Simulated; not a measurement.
# Au2Ge2Yb, PBE: a self-consistent calculation at fixed positions

Program: an electronic-structure code (development build), plane waves with its own PAW datasets. The cell is a known structure type with other elements put in, at an estimated volume. It was generated, and needn't be a real material.

## Input

Lengths are in Å, energies in eV and positions fractional. Keys for the starting density, mixing and convergence are left out.

```yaml
crystal:
  lattice:
    - [0.0, 4.266463, 0.0]
    - [4.266463, 0.0, 0.0]
    - [2.133231, 2.133231, -5.128067]
  atoms:
    - { symbol: Au, position: [0.75, 0.25, 0.5] }
    - { symbol: Au, position: [0.25, 0.75, 0.5] }
    - { symbol: Ge, position: [0.375, 0.375, 0.25] }
    - { symbol: Ge, position: [0.625, 0.625, 0.75] }
    - { symbol: Yb, position: [0.0, 0.0, 0.0] }
kpoints:
  mp_grid: { grid: [5, 5, 4], shift: [0.5, 0.5, 0.0] }
magnetization:
  spin_polarized: false
scf:
  occupations: { method: fermi_dirac }
  lower_state_search: "off"
hamiltonian:
  pseudopotentials: { kind: paw }
  xc: pbe
basis:
  ecutwfc: 420
```

## Result

- Free energy: -48685.2594 eV per cell, -9737.0519 eV per atom (its zero depends on the PAW datasets)
- Energy extrapolated to zero smearing: -48685.2152 eV per cell
- Valence electrons: 90
- k-points at the start of the run: 33
- Spin: not polarised

Electrons near each atom are the smooth valence density's integral over a sphere (radii in Å: Au 1.40, Ge 1.40, Yb 1.40). The spheres may overlap, only waves up to 11 Å⁻¹ are summed, and the values aren't ionic charges.

| Atom | Electrons |
|---|---|
| Au 1 | 18.18 |
| Au 2 | 18.18 |
| Ge 3 | 13.38 |
| Ge 4 | 13.38 |
| Yb 5 | 22.00 |

Long-wave Fourier components of the smooth valence density, as its integral over the cell times exp(-iG·r), in electrons:

| h k l | d, Å | Re | Im |
|---|---|---|---|
| 0 0 1 | 5.128 | -11.2 | 0.00 |
| 0 1 0 | 3.939 | 3.17 | 0.00 |
| 1 0 0 | 3.939 | 3.17 | 0.00 |
| 0 1 1 | 3.939 | 3.17 | 0.00 |
| 1 0 1 | 3.939 | 3.17 | 0.00 |
| 1 1 1 | 3.017 | 12.3 | 0.00 |
| 1 -1 0 | 3.017 | 12.3 | 0.00 |
| 0 1 2 | 2.668 | 27.9 | 0.00 |
| 0 1 -1 | 2.668 | 27.9 | 0.00 |
| 1 0 2 | 2.668 | 27.9 | 0.00 |
| 1 0 -1 | 2.668 | 27.9 | 0.00 |
| 1 1 2 | 2.600 | 35.3 | 0.00 |
| 1 1 0 | 2.600 | 35.3 | 0.00 |
| 1 -1 1 | 2.600 | 35.3 | 0.00 |

This state isn't known to be the ground state.
